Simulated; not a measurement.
# HoSi2Pt2, PBE +U: a self-consistent calculation at fixed positions

Program: an electronic-structure code (development build), plane waves with its own PAW datasets. The cell is strained, with displaced atoms. It was generated, and needn't be a real material.

## Input

Lengths are in Å, energies in eV and positions fractional. Keys for the starting density, mixing and convergence are left out.

```yaml
crystal:
  lattice:
    - [0.073164, 4.115841, -0.036479]
    - [4.08112, 0.073164, 0.05562]
    - [2.011218, 2.13774, -4.94143]
  atoms:
    - { symbol: Ho, position: [0.964849, 0.01945, 0.011117] }
    - { symbol: Si, position: [0.370197, 0.362381, 0.247147] }
    - { symbol: Si, position: [0.65091, 0.616679, 0.76614] }
    - { symbol: Pt, position: [0.755208, 0.251514, 0.506119] }
    - { symbol: Pt, position: [0.263644, 0.764649, 0.502201] }
kpoints:
  mp_grid: { grid: [5, 5, 4], shift: [0.0, 0.0, 0.5] }
magnetization:
  spin_polarized: true
scf:
  occupations: { method: fermi_dirac }
hamiltonian:
  pseudopotentials: { kind: paw }
  xc: pbe
  hubbard:
    projectors: all-electron-ortho-atomic
    sites: [{ species: Ho, l: f, u_eff: 6.52 }]
basis:
  ecutwfc: 420
```

## Result

- Free energy: -37640.9163 eV per cell, -7528.1833 eV per atom (its zero depends on the PAW datasets)
- Energy extrapolated to zero smearing: -37640.8691 eV per cell
- Valence electrons: 65
- k-points at the start of the run: 50
- Spin: collinear
- Total spin moment of the cell: about 4.1 μB

Electrons near each atom are the smooth valence density's integral over a sphere (radii in Å: Ho 1.40, Si 1.40, Pt 1.40). The spheres may overlap, only waves up to 11 Å⁻¹ are summed, and the values aren't ionic charges. The spin moments are the program's own, from other spheres that don't overlap.

| Atom | Electrons | Spin moment, μB |
|---|---|---|
| Ho 1 | 18.79 | 4.03 |
| Si 2 | 4.02 | 0.00 |
| Si 3 | 3.96 | 0.00 |
| Pt 4 | 17.33 | 0.01 |
| Pt 5 | 17.34 | 0.01 |

Eigenvalues of the Hubbard occupation matrices (spin up; spin down):

- Ho 1 4f: 1.00 1.00 1.00 1.00 1.00 1.00 1.00; 0.00 0.01 0.01 0.01 1.00 1.00 1.00

Long-wave Fourier components of the smooth valence density, as its integral over the cell times exp(-iG·r), in electrons:

| h k l | d, Å | Re | Im |
|---|---|---|---|
| 0 0 1 | 4.949 | -12.0 | -0.45 |
| 1 0 1 | 3.823 | 12.7 | 2.65 |
| 0 1 0 | 3.808 | 13.9 | -2.13 |
| 1 0 0 | 3.774 | 12.0 | 3.59 |
| 0 1 1 | 3.735 | 11.6 | -2.95 |
| 1 1 1 | 2.950 | -5.94 | 3.22 |
| 1 -1 0 | 2.845 | -6.82 | 4.23 |
| 0 1 -1 | 2.600 | 11.8 | -0.51 |
| 1 0 2 | 2.597 | 12.6 | 0.88 |
| 1 0 -1 | 2.551 | 12.8 | 3.34 |
| 1 1 0 | 2.541 | 29.6 | -0.85 |
| 0 1 2 | 2.531 | 12.2 | -3.07 |
| 1 1 2 | 2.526 | 29.7 | -3.43 |
| 1 -1 1 | 2.501 | 29.1 | 2.48 |

This state isn't known to be the ground state. An open f shell has many self-consistent states, and a run often ends in a higher one.
